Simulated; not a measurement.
# Se4Ga4, PBE: a self-consistent calculation at fixed positions

Program: an electronic-structure code (development build), plane waves with its own PAW datasets. The cell is a known structure type with other elements put in, at an estimated volume. It was generated, and needn't be a real material.

## Input

Lengths are in Å, energies in eV and positions fractional. Keys for the starting density, mixing and convergence are left out.

```yaml
crystal:
  lattice:
    - [5.397554, 0.0, 0.0]
    - [0.0, 5.397554, 0.0]
    - [0.0, 0.0, 5.397554]
  atoms:
    - { symbol: Se, position: [0.3924, 0.3924, 0.3924] }
    - { symbol: Se, position: [0.1076, 0.6076, 0.8924] }
    - { symbol: Se, position: [0.8924, 0.1076, 0.6076] }
    - { symbol: Se, position: [0.6076, 0.8924, 0.1076] }
    - { symbol: Ga, position: [0.09295, 0.09295, 0.09295] }
    - { symbol: Ga, position: [0.40705, 0.90705, 0.59295] }
    - { symbol: Ga, position: [0.59295, 0.40705, 0.90705] }
    - { symbol: Ga, position: [0.90705, 0.59295, 0.40705] }
kpoints:
  mp_grid: { grid: [4, 4, 4], shift: [0.0, 0.0, 0.0] }
magnetization:
  spin_polarized: false
scf:
  occupations: { method: fermi_dirac, width: 0.0119 }
  lower_state_search: "off"
hamiltonian:
  pseudopotentials: { kind: paw }
  xc: pbe
basis:
  ecutwfc: 420
```

## Result

- Free energy: -37008.0115 eV per cell, -4626.0014 eV per atom (its zero depends on the PAW datasets)
- Energy extrapolated to zero smearing: -37008.0099 eV per cell
- Valence electrons: 116
- k-points at the start of the run: 11
- Spin: not polarised

Electrons near each atom are the smooth valence density's integral over a sphere (radii in Å: Se 1.40, Ga 1.40). The spheres may overlap, only waves up to 11 Å⁻¹ are summed, and the values aren't ionic charges.

| Atom | Electrons |
|---|---|
| Se 1 | 14.89 |
| Se 2 | 14.89 |
| Se 3 | 14.89 |
| Se 4 | 14.89 |
| Ga 5 | 11.74 |
| Ga 6 | 11.74 |
| Ga 7 | 11.74 |
| Ga 8 | 11.74 |

Long-wave Fourier components of the smooth valence density, as its integral over the cell times exp(-iG·r), in electrons:

| h k l | d, Å | Re | Im |
|---|---|---|---|
| 0 1 1 | 3.817 | 0.00 | 5.64 |
| 0 1 -1 | 3.817 | 0.00 | 5.64 |
| 1 0 1 | 3.817 | 0.00 | 5.64 |
| 1 0 -1 | 3.817 | 0.00 | -5.64 |
| 1 1 0 | 3.817 | 0.00 | 5.64 |
| 1 -1 0 | 3.817 | 0.00 | 5.64 |
| 1 1 1 | 3.116 | 0.28 | 17.1 |
| 1 1 -1 | 3.116 | 0.28 | -17.1 |
| 1 -1 1 | 3.116 | 0.28 | -17.1 |
| 1 -1 -1 | 3.116 | 0.28 | 17.1 |
| 0 0 2 | 2.699 | 22.1 | 0.00 |
| 0 2 0 | 2.699 | 22.1 | 0.00 |
| 2 0 0 | 2.699 | 22.1 | 0.00 |
| 0 1 2 | 2.414 | 0.00 | -52.5 |

This state isn't known to be the ground state.
